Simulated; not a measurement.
# S8Ta2Bi4Ni2, r2SCAN: a self-consistent calculation at fixed positions

Program: an electronic-structure code (development build), plane waves with its own PAW datasets. The cell is a known structure type with other elements put in, at an estimated volume. It was generated, and needn't be a real material.

## Input

Lengths are in Å, energies in eV and positions fractional. Keys for the starting density, mixing and convergence are left out.

```yaml
crystal:
  lattice:
    - [3.905858, 0.0, 0.0]
    - [1.952929, -6.814394, 0.0]
    - [0.0, 0.0, -13.970178]
  atoms:
    - { symbol: S, position: [0.2542, 0.4916, 0.6383] }
    - { symbol: S, position: [0.7458, 0.5084, 0.1383] }
    - { symbol: Ta, position: [0.1073, 0.7854, 0.0] }
    - { symbol: Ta, position: [0.8927, 0.2146, 0.5] }
    - { symbol: S, position: [0.0059, 0.9882, 0.7649] }
    - { symbol: S, position: [0.9941, 0.0118, 0.2649] }
    - { symbol: S, position: [0.2576, 0.4848, 0.3566] }
    - { symbol: S, position: [0.7424, 0.5152, 0.8566] }
    - { symbol: Bi, position: [0.37843, 0.24314, 0.81339] }
    - { symbol: Bi, position: [0.62157, 0.75686, 0.31339] }
    - { symbol: Bi, position: [0.64671, 0.70658, 0.70381] }
    - { symbol: Bi, position: [0.35329, 0.29342, 0.20381] }
    - { symbol: S, position: [0.4147, 0.1706, 0.9883] }
    - { symbol: S, position: [0.5853, 0.8294, 0.4883] }
    - { symbol: Ni, position: [0.1556, 0.6888, 0.5101] }
    - { symbol: Ni, position: [0.8444, 0.3112, 0.0101] }
kpoints:
  mp_grid: { grid: [5, 3, 2], shift: [0.5, 0.0, 0.5] }
magnetization:
  spin_polarized: false
scf:
  occupations: { method: methfessel_paxton, width: 0.0333 }
  lower_state_search: "off"
hamiltonian:
  pseudopotentials: { kind: paw }
  xc: r2scan
basis:
  ecutwfc: 500
```

## Result

- Free energy: -88460.6775 eV per cell, -5528.7923 eV per atom (its zero depends on the PAW datasets)
- Energy extrapolated to zero smearing: -88460.6773 eV per cell
- Valence electrons: 170
- k-points at the start of the run: 8
- Spin: not polarised

Electrons near each atom are the smooth valence density's integral over a sphere (radii in Å: S 1.32, Ta 1.40, Bi 1.40, Ni 1.38). The spheres may overlap, only waves up to 11 Å⁻¹ are summed, and the values aren't ionic charges.

| Atom | Electrons |
|---|---|
| S 1 | 5.43 |
| S 2 | 5.43 |
| Ta 3 | 10.54 |
| Ta 4 | 10.54 |
| S 5 | 5.30 |
| S 6 | 5.30 |
| S 7 | 5.39 |
| S 8 | 5.39 |
| Bi 9 | 12.78 |
| Bi 10 | 12.78 |
| Bi 11 | 12.78 |
| Bi 12 | 12.78 |
| S 13 | 5.52 |
| S 14 | 5.52 |
| Ni 15 | 17.89 |
| Ni 16 | 17.89 |

Long-wave Fourier components of the smooth valence density, as its integral over the cell times exp(-iG·r), in electrons:

| h k l | d, Å | Re | Im |
|---|---|---|---|
| 0 0 2 | 6.985 | 12.1 | 3.28 |
| 0 1 0 | 6.814 | -18.9 | 0.00 |
| 0 1 1 | 6.125 | -2.45 | -34.2 |
| 0 1 -1 | 6.125 | 2.45 | -34.2 |
| 0 1 2 | 4.878 | -4.29 | 7.87 |
| 0 1 -2 | 4.878 | -4.29 | -7.87 |
| 0 1 3 | 3.845 | 1.38 | 13.6 |
| 0 1 -3 | 3.845 | -1.38 | 13.6 |
| 1 0 0 | 3.755 | 4.30 | 0.00 |
| 1 1 0 | 3.755 | 4.30 | 0.00 |
| 1 0 1 | 3.626 | -0.36 | 10.7 |
| 1 0 -1 | 3.626 | 0.36 | 10.7 |
| 1 1 1 | 3.626 | 0.36 | -10.7 |
| 1 1 -1 | 3.626 | -0.36 | -10.7 |

This state isn't known to be the ground state.
